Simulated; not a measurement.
# Ba4Ge4Cd2, PBE: a self-consistent calculation at fixed positions

Program: an electronic-structure code (development build), plane waves with its own PAW datasets. The cell is a known structure type with other elements put in, at an estimated volume. It was generated, and needn't be a real material.

## Input

Lengths are in Å, energies in eV and positions fractional. Keys for the starting density, mixing and convergence are left out.

```yaml
crystal:
  lattice:
    - [0.0, 0.0, 6.871795]
    - [6.977247, -3.550531, 3.435898]
    - [6.977247, 3.550531, -3.435898]
  atoms:
    - { symbol: Ba, position: [0.29777, 0.06494, 0.66048] }
    - { symbol: Ba, position: [0.70223, 0.93506, 0.33952] }
    - { symbol: Ba, position: [0.20223, 0.66048, 0.06494] }
    - { symbol: Ba, position: [0.79777, 0.33952, 0.93506] }
    - { symbol: Ge, position: [0.29336, 0.81765, 0.40437] }
    - { symbol: Ge, position: [0.70664, 0.18235, 0.59563] }
    - { symbol: Ge, position: [0.20664, 0.40437, 0.81765] }
    - { symbol: Ge, position: [0.79336, 0.59563, 0.18235] }
    - { symbol: Cd, position: [0.25, 0.5, 0.5] }
    - { symbol: Cd, position: [0.75, 0.5, 0.5] }
kpoints:
  mp_grid: { grid: [4, 3, 3], shift: [0.5, 0.5, 0.5] }
magnetization:
  spin_polarized: false
scf:
  occupations: { method: fermi_dirac }
  lower_state_search: "off"
hamiltonian:
  pseudopotentials: { kind: paw }
  xc: pbe
basis:
  ecutwfc: 420
```

## Result

- Free energy: -57490.6326 eV per cell, -5749.0633 eV per atom (its zero depends on the PAW datasets)
- Energy extrapolated to zero smearing: -57490.5002 eV per cell
- Valence electrons: 136
- k-points at the start of the run: 12
- Spin: not polarised

Electrons near each atom are the smooth valence density's integral over a sphere (radii in Å: Ba 1.40, Ge 1.40, Cd 1.40). The spheres may overlap, only waves up to 11 Å⁻¹ are summed, and the values aren't ionic charges.

| Atom | Electrons |
|---|---|
| Ba 1 | 7.37 |
| Ba 2 | 7.37 |
| Ba 3 | 7.37 |
| Ba 4 | 7.37 |
| Ge 5 | 12.77 |
| Ge 6 | 12.77 |
| Ge 7 | 12.77 |
| Ge 8 | 12.77 |
| Cd 9 | 18.91 |
| Cd 10 | 18.91 |

Long-wave Fourier components of the smooth valence density, as its integral over the cell times exp(-iG·r), in electrons:

| h k l | d, Å | Re | Im |
|---|---|---|---|
| 0 1 1 | 6.977 | 41.1 | 0.00 |
| 0 0 1 | 6.329 | -41.0 | 0.00 |
| 0 1 0 | 6.329 | -41.0 | 0.00 |
| 1 0 -2 | 4.031 | -22.9 | 0.00 |
| 1 -1 -1 | 4.031 | 22.9 | 0.00 |
| 1 1 1 | 4.031 | -22.9 | 0.00 |
| 1 2 0 | 4.031 | 22.9 | 0.00 |
| 0 1 2 | 3.891 | -30.0 | 0.00 |
| 0 2 1 | 3.891 | -30.0 | 0.00 |
| 0 1 -1 | 3.550 | -21.4 | 0.00 |
| 0 2 2 | 3.489 | -26.5 | 0.00 |
| 2 1 -1 | 3.436 | 29.6 | 0.00 |
| 0 0 2 | 3.164 | 23.7 | 0.00 |
| 0 2 0 | 3.164 | 23.7 | 0.00 |

This state isn't known to be the ground state.
